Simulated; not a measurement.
# Pd4Zr2S6, LDA: a self-consistent calculation at fixed positions

Program: an electronic-structure code (development build), plane waves with its own PAW datasets. The cell is a known structure type with other elements put in, at an estimated volume. It was generated, and needn't be a real material.

## Input

Lengths are in Å, energies in eV and positions fractional. Keys for the starting density, mixing and convergence are left out.

```yaml
crystal:
  lattice:
    - [3.2603161, 5.64703063, 0.0]
    - [-3.2603161, 5.64703063, 0.0]
    - [-3.2603161, 1.88234018, 6.72034174]
  atoms:
    - { symbol: Pd, position: [0.0, 0.5, 0.0] }
    - { symbol: Pd, position: [0.5, 0.0, 0.0] }
    - { symbol: Pd, position: [0.5, 0.5, 0.0] }
    - { symbol: Pd, position: [0.0, 0.0, 0.0] }
    - { symbol: Zr, position: [0.1686, 0.6628, 0.5058] }
    - { symbol: Zr, position: [0.8314, 0.3372, 0.4942] }
    - { symbol: S, position: [0.1224, 0.7552, 0.8497] }
    - { symbol: S, position: [0.1224, 0.2727, 0.8497] }
    - { symbol: S, position: [0.6049, 0.2727, 0.8497] }
    - { symbol: S, position: [0.8776, 0.2448, 0.1503] }
    - { symbol: S, position: [0.3951, 0.7273, 0.1503] }
    - { symbol: S, position: [0.8776, 0.7273, 0.1503] }
kpoints:
  mp_grid: { grid: [4, 4, 3], shift: [0.0, 0.0, 0.5] }
magnetization:
  spin_polarized: false
scf:
  occupations: { method: fermi_dirac, width: 0.1008 }
  lower_state_search: "off"
hamiltonian:
  pseudopotentials: { kind: paw }
  xc: lda
basis:
  ecutwfc: 420
```

## Result

- Free energy: -40747.0539 eV per cell, -3395.5878 eV per atom (its zero depends on the PAW datasets)
- Energy extrapolated to zero smearing: -40746.8689 eV per cell
- Valence electrons: 132
- k-points at the start of the run: 17
- Spin: not polarised

Electrons near each atom are the smooth valence density's integral over a sphere (radii in Å: Pd 1.40, Zr 1.40, S 1.32). The spheres may overlap, only waves up to 11 Å⁻¹ are summed, and the values aren't ionic charges.

| Atom | Electrons |
|---|---|
| Pd 1 | 18.40 |
| Pd 2 | 18.40 |
| Pd 3 | 18.40 |
| Pd 4 | 18.59 |
| Zr 5 | 9.75 |
| Zr 6 | 9.75 |
| S 7 | 6.07 |
| S 8 | 6.07 |
| S 9 | 6.07 |
| S 10 | 6.07 |
| S 11 | 6.07 |
| S 12 | 6.07 |

Long-wave Fourier components of the smooth valence density, as its integral over the cell times exp(-iG·r), in electrons:

| h k l | d, Å | Re | Im |
|---|---|---|---|
| 0 0 1 | 6.720 | 63.0 | 0.00 |
| 1 0 0 | 5.438 | 14.9 | 0.00 |
| 0 1 1 | 5.438 | 14.9 | 0.00 |
| 1 1 0 | 5.438 | 14.9 | 0.00 |
| 1 0 -1 | 4.927 | -11.4 | 0.00 |
| 0 1 0 | 4.927 | -11.4 | 0.00 |
| 1 1 1 | 4.927 | -11.4 | 0.00 |
| 1 0 1 | 3.760 | 0.41 | 0.00 |
| 0 1 2 | 3.760 | 0.41 | 0.00 |
| 1 1 -1 | 3.760 | 0.41 | 0.00 |
| 0 0 2 | 3.360 | 57.3 | 0.00 |
| 0 1 -1 | 3.281 | 1.55 | 0.00 |
| 1 0 -2 | 3.281 | 1.55 | 0.00 |
| 1 1 2 | 3.281 | 1.55 | 0.00 |

This state isn't known to be the ground state.
